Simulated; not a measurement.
# Pb2Ta6, PBE: a self-consistent calculation at fixed positions

Program: an electronic-structure code (development build), plane waves with its own PAW datasets. The cell is a known structure type with other elements put in, at an estimated volume. It was generated, and needn't be a real material.

## Input

Lengths are in Å, energies in eV and positions fractional. Keys for the starting density, mixing and convergence are left out.

```yaml
crystal:
  lattice:
    - [5.437505, 0.0, 0.0]
    - [0.0, 5.437505, 0.0]
    - [0.0, 0.0, 5.437505]
  atoms:
    - { symbol: Pb, position: [0.0, 0.0, 0.0] }
    - { symbol: Pb, position: [0.5, 0.5, 0.5] }
    - { symbol: Ta, position: [0.25, 0.0, 0.5] }
    - { symbol: Ta, position: [0.5, 0.75, 0.0] }
    - { symbol: Ta, position: [0.75, 0.0, 0.5] }
    - { symbol: Ta, position: [0.5, 0.25, 0.0] }
    - { symbol: Ta, position: [0.0, 0.5, 0.75] }
    - { symbol: Ta, position: [0.0, 0.5, 0.25] }
kpoints:
  mp_grid: { grid: [4, 4, 4], shift: [0.5, 0.5, 0.5] }
magnetization:
  spin_polarized: false
scf:
  occupations: { method: fermi_dirac, width: 0.0142 }
  lower_state_search: "off"
hamiltonian:
  pseudopotentials: { kind: paw }
  xc: pbe
basis:
  ecutwfc: 420
```

## Result

- Free energy: -83403.9026 eV per cell, -10425.4878 eV per atom (its zero depends on the PAW datasets)
- Energy extrapolated to zero smearing: -83403.8965 eV per cell
- Valence electrons: 106
- k-points at the start of the run: 4
- Spin: not polarised

Electrons near each atom are the smooth valence density's integral over a sphere (radii in Å: Pb 1.40, Ta 1.40). The spheres may overlap, only waves up to 11 Å⁻¹ are summed, and the values aren't ionic charges.

| Atom | Electrons |
|---|---|
| Pb 1 | 12.34 |
| Pb 2 | 12.34 |
| Ta 3 | 11.15 |
| Ta 4 | 11.15 |
| Ta 5 | 11.15 |
| Ta 6 | 11.15 |
| Ta 7 | 11.15 |
| Ta 8 | 11.15 |

Long-wave Fourier components of the smooth valence density, as its integral over the cell times exp(-iG·r), in electrons:

| h k l | d, Å | Re | Im |
|---|---|---|---|
| 0 1 1 | 3.845 | 1.79 | 0.00 |
| 0 1 -1 | 3.845 | 1.79 | 0.00 |
| 1 0 1 | 3.845 | 1.79 | 0.00 |
| 1 0 -1 | 3.845 | 1.79 | 0.00 |
| 1 1 0 | 3.845 | 1.79 | 0.00 |
| 1 -1 0 | 3.845 | 1.79 | 0.00 |
| 0 0 2 | 2.719 | 25.1 | 0.00 |
| 0 2 0 | 2.719 | 25.1 | 0.00 |
| 2 0 0 | 2.719 | 25.1 | 0.00 |
| 0 1 2 | 2.432 | 19.3 | 0.00 |
| 0 1 -2 | 2.432 | 19.3 | 0.00 |
| 0 2 1 | 2.432 | -19.3 | 0.00 |
| 0 2 -1 | 2.432 | -19.3 | 0.00 |
| 1 0 2 | 2.432 | -19.3 | 0.00 |

This state isn't known to be the ground state.
